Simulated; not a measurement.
# Ti5Se8Tl, r2SCAN: a self-consistent calculation at fixed positions

Program: an electronic-structure code (development build), plane waves with its own PAW datasets. The cell is strained, with displaced atoms. It was generated, and needn't be a real material. It carries a charge of +2 e.

## Input

Lengths are in Å, energies in eV and positions fractional. Keys for the starting density, mixing and convergence are left out.

```yaml
crystal:
  lattice:
    - [0.032865, 3.71163, 0.05401]
    - [9.85175, -1.769726, 0.041018]
    - [2.273185, -0.112714, -8.976281]
  atoms:
    - { symbol: Ti, position: [0.178115, 0.30685, 0.508991] }
    - { symbol: Ti, position: [0.822814, 0.687912, 0.483722] }
    - { symbol: Ti, position: [0.791893, 0.583385, 0.849588] }
    - { symbol: Ti, position: [0.193014, 0.402883, 0.153294] }
    - { symbol: Se, position: [0.655818, 0.316667, 0.014516] }
    - { symbol: Se, position: [0.336535, 0.682414, 0.005598] }
    - { symbol: Se, position: [0.955685, 0.854989, 0.674969] }
    - { symbol: Se, position: [0.09679, 0.139189, 0.325121] }
    - { symbol: Ti, position: [0.475284, 0.975854, 0.505129] }
    - { symbol: Se, position: [0.252835, 0.519278, 0.65694] }
    - { symbol: Se, position: [0.746818, 0.482532, 0.340957] }
    - { symbol: Se, position: [0.575641, 0.168199, 0.678761] }
    - { symbol: Se, position: [0.402359, 0.820061, 0.318617] }
    - { symbol: Tl, position: [0.037745, 0.996597, 0.017769] }
kpoints:
  mp_grid: { grid: [5, 2, 2], shift: [0.5, 0.0, 0.5] }
magnetization:
  spin_polarized: false
scf:
  occupations: { method: fermi_dirac, width: 0.0121 }
  lower_state_search: "off"
hamiltonian:
  pseudopotentials: { kind: paw }
  xc: r2scan
total_charge: 2
basis:
  ecutwfc: 500
```

## Result

- Free energy: -67840.7111 eV per cell, -4845.7651 eV per atom (its zero depends on the PAW datasets)
- Energy extrapolated to zero smearing: -67840.7084 eV per cell
- Valence electrons: 199
- k-points at the start of the run: 10
- Spin: not polarised

Electrons near each atom are the smooth valence density's integral over a sphere (radii in Å: Ti 1.40, Se 1.40, Tl 1.40). The spheres may overlap, only waves up to 11 Å⁻¹ are summed, and the values aren't ionic charges.

| Atom | Electrons |
|---|---|
| Ti 1 | 10.56 |
| Ti 2 | 10.64 |
| Ti 3 | 10.49 |
| Ti 4 | 10.61 |
| Se 5 | 15.03 |
| Se 6 | 14.91 |
| Se 7 | 15.08 |
| Se 8 | 15.01 |
| Ti 9 | 10.67 |
| Se 10 | 15.05 |
| Se 11 | 15.07 |
| Se 12 | 14.98 |
| Se 13 | 15.08 |
| Tl 14 | 11.07 |

Long-wave Fourier components of the smooth valence density, as the integral over the cell of the density times exp(-iG·r), in electrons:

| h k l | d, Å | Re | Im |
|---|---|---|---|
| 0 1 0 | 9.581 | -13.7 | 2.00 |
| 0 0 1 | 8.989 | -21.6 | -3.72 |
| 0 1 1 | 7.513 | -20.5 | -1.52 |
| 0 1 -1 | 5.890 | -4.21 | -2.09 |
| 0 2 0 | 4.790 | -0.33 | 1.66 |
| 0 2 1 | 4.722 | 10.8 | 1.40 |
| 0 1 2 | 4.504 | -12.7 | -1.35 |
| 0 0 2 | 4.494 | 13.5 | -5.49 |
| 0 2 -1 | 3.861 | -17.7 | -2.90 |
| 0 2 2 | 3.757 | 4.13 | 2.50 |
| 0 1 -2 | 3.740 | 9.29 | 3.22 |
| 1 0 0 | 3.659 | -0.53 | -8.39 |
| 1 -1 0 | 3.626 | 0.11 | -7.29 |
| 1 -1 -1 | 3.452 | -16.7 | 1.81 |

This state isn't known to be the ground state.
